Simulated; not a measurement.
# Na3OI2, PBE: a self-consistent calculation at fixed positions

Program: an electronic-structure code (development build), plane waves with its own PAW datasets. The cell is a crystal's, with a point defect. It was generated, and needn't be a real material.

## Input

Lengths are in Å, energies in eV and positions fractional. Keys for the starting density, mixing and convergence are left out.

```yaml
crystal:
  lattice:
    - [-0.018587, 4.847882, 0.058089]
    - [4.765007, -0.018587, 0.098904]
    - [2.203872, 2.315191, -8.053907]
  atoms:
    - { symbol: Na, position: [0.007741, 0.508717, 0.992174] }
    - { symbol: Na, position: [0.130119, 0.163547, 0.719063] }
    - { symbol: Na, position: [0.859879, 0.884756, 0.282222] }
    - { symbol: O, position: [0.02167, 0.987113, 0.996098] }
    - { symbol: I, position: [0.352605, 0.337037, 0.313738] }
    - { symbol: I, position: [0.66424, 0.667249, 0.689297] }
kpoints:
  mp_grid: { grid: [4, 4, 3], shift: [0.0, 0.0, 0.0] }
magnetization:
  spin_polarized: false
scf:
  occupations: { method: fermi_dirac }
  lower_state_search: "off"
hamiltonian:
  pseudopotentials: { kind: paw }
  xc: pbe
total_charge: -2
basis:
  ecutwfc: 420
```

## Result

- Free energy: -20046.9766 eV per cell, -3341.1628 eV per atom (its zero depends on the PAW datasets)
- Energy extrapolated to zero smearing: -20046.9389 eV per cell
- Valence electrons: 69
- k-points at the start of the run: 26
- Spin: not polarised

Electrons near each atom are the smooth valence density's integral over a sphere (radii in Å: Na 1.40, O 0.95, I 1.40). The spheres may overlap, only waves up to 11 Å⁻¹ are summed, and the values aren't ionic charges.

| Atom | Electrons |
|---|---|
| Na 1 | 8.37 |
| Na 2 | 8.37 |
| Na 3 | 8.34 |
| O 4 | 5.54 |
| I 5 | 15.22 |
| I 6 | 15.22 |

Long-wave Fourier components of the smooth valence density, as its integral over the cell times exp(-iG·r), in electrons:

| h k l | d, Å | Re | Im |
|---|---|---|---|
| 0 0 1 | 8.125 | -0.80 | 0.69 |
| 1 0 0 | 4.676 | 8.38 | -0.03 |
| 0 1 0 | 4.622 | -5.89 | -0.41 |
| 1 0 1 | 4.614 | 7.66 | 0.55 |
| 0 1 1 | 4.519 | -8.51 | -0.47 |
| 0 0 2 | 4.063 | -18.6 | 1.45 |
| 1 0 -1 | 3.657 | 23.0 | -2.97 |
| 0 1 -1 | 3.653 | 9.20 | 2.80 |
| 1 0 2 | 3.569 | 22.1 | -2.03 |
| 0 1 2 | 3.505 | 8.01 | 1.63 |
| 1 -1 0 | 3.411 | 34.0 | 0.52 |
| 1 1 1 | 3.382 | 34.0 | -3.18 |
| 1 1 0 | 3.176 | -13.2 | 1.29 |
| 1 -1 1 | 3.160 | -14.2 | -1.37 |

This state isn't known to be the ground state.
